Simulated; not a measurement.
# KH8Al2, r2SCAN: a self-consistent calculation at fixed positions

Program: an electronic-structure code (development build), plane waves with its own PAW datasets. The cell is a crystal's, with a point defect. It was generated, and needn't be a real material.

## Input

Lengths are in Å, energies in eV and positions fractional. Keys for the starting density, mixing and convergence are left out.

```yaml
crystal:
  lattice:
    - [-0.018247, 5.691648, -0.010779]
    - [5.56989, -0.018247, 0.004272]
    - [2.770852, 2.849239, -6.330696]
  atoms:
    - { symbol: K, position: [0.626862, 0.912351, 0.251696] }
    - { symbol: H, position: [0.908254, 0.802646, 0.907004] }
    - { symbol: H, position: [0.319496, 0.186166, 0.408449] }
    - { symbol: H, position: [0.704051, 0.281397, 0.907309] }
    - { symbol: H, position: [0.789405, 0.396452, 0.4194] }
    - { symbol: H, position: [0.110357, 0.218417, 0.087879] }
    - { symbol: H, position: [0.701745, 0.825295, 0.57358] }
    - { symbol: H, position: [0.317706, 0.681203, 0.091057] }
    - { symbol: H, position: [0.223004, 0.606925, 0.600706] }
    - { symbol: Al, position: [0.906794, 0.6811, 0.71627] }
    - { symbol: Al, position: [0.077712, 0.336659, 0.294641] }
kpoints:
  mp_grid: { grid: [4, 4, 3], shift: [0.0, 0.0, 0.5] }
magnetization:
  spin_polarized: false
scf:
  occupations: { method: fermi_dirac }
  lower_state_search: "off"
hamiltonian:
  pseudopotentials: { kind: paw }
  xc: r2scan
basis:
  ecutwfc: 500
```

## Result

- Free energy: -2746.7037 eV per cell, -249.7003 eV per atom (its zero depends on the PAW datasets)
- Energy extrapolated to zero smearing: -2746.6230 eV per cell
- Valence electrons: 23
- k-points at the start of the run: 26
- Spin: not polarised

Electrons near each atom are the smooth valence density's integral over a sphere (radii in Å: K 1.40, H 0.66, Al 1.40). The spheres may overlap, only waves up to 11 Å⁻¹ are summed, and the values aren't ionic charges.

| Atom | Electrons |
|---|---|
| K 1 | 7.83 |
| H 2 | 0.62 |
| H 3 | 0.59 |
| H 4 | 0.53 |
| H 5 | 0.66 |
| H 6 | 0.60 |
| H 7 | 0.61 |
| H 8 | 0.54 |
| H 9 | 0.61 |
| Al 10 | 1.80 |
| Al 11 | 1.91 |

Long-wave Fourier components of the smooth valence density, as its integral over the cell times exp(-iG·r), in electrons:

| h k l | d, Å | Re | Im |
|---|---|---|---|
| 0 0 1 | 6.327 | -1.04 | -7.40 |
| 1 0 1 | 5.198 | 2.49 | 4.79 |
| 1 0 0 | 5.183 | -1.63 | 5.06 |
| 0 1 0 | 5.101 | 3.72 | 3.57 |
| 0 1 1 | 5.095 | 0.32 | -5.75 |
| 1 -1 0 | 3.994 | -1.33 | 6.31 |
| 1 1 1 | 3.968 | 0.88 | 6.32 |
| 1 0 2 | 3.395 | 0.99 | -3.61 |
| 1 -1 1 | 3.383 | 6.82 | 1.31 |
| 1 0 -1 | 3.383 | -1.54 | -4.21 |
| 1 -1 -1 | 3.372 | -6.37 | -1.05 |
| 0 1 -1 | 3.365 | 0.04 | 4.44 |
| 1 1 2 | 3.364 | 6.45 | -1.66 |
| 0 1 2 | 3.360 | -1.99 | -2.61 |

This state isn't known to be the ground state.
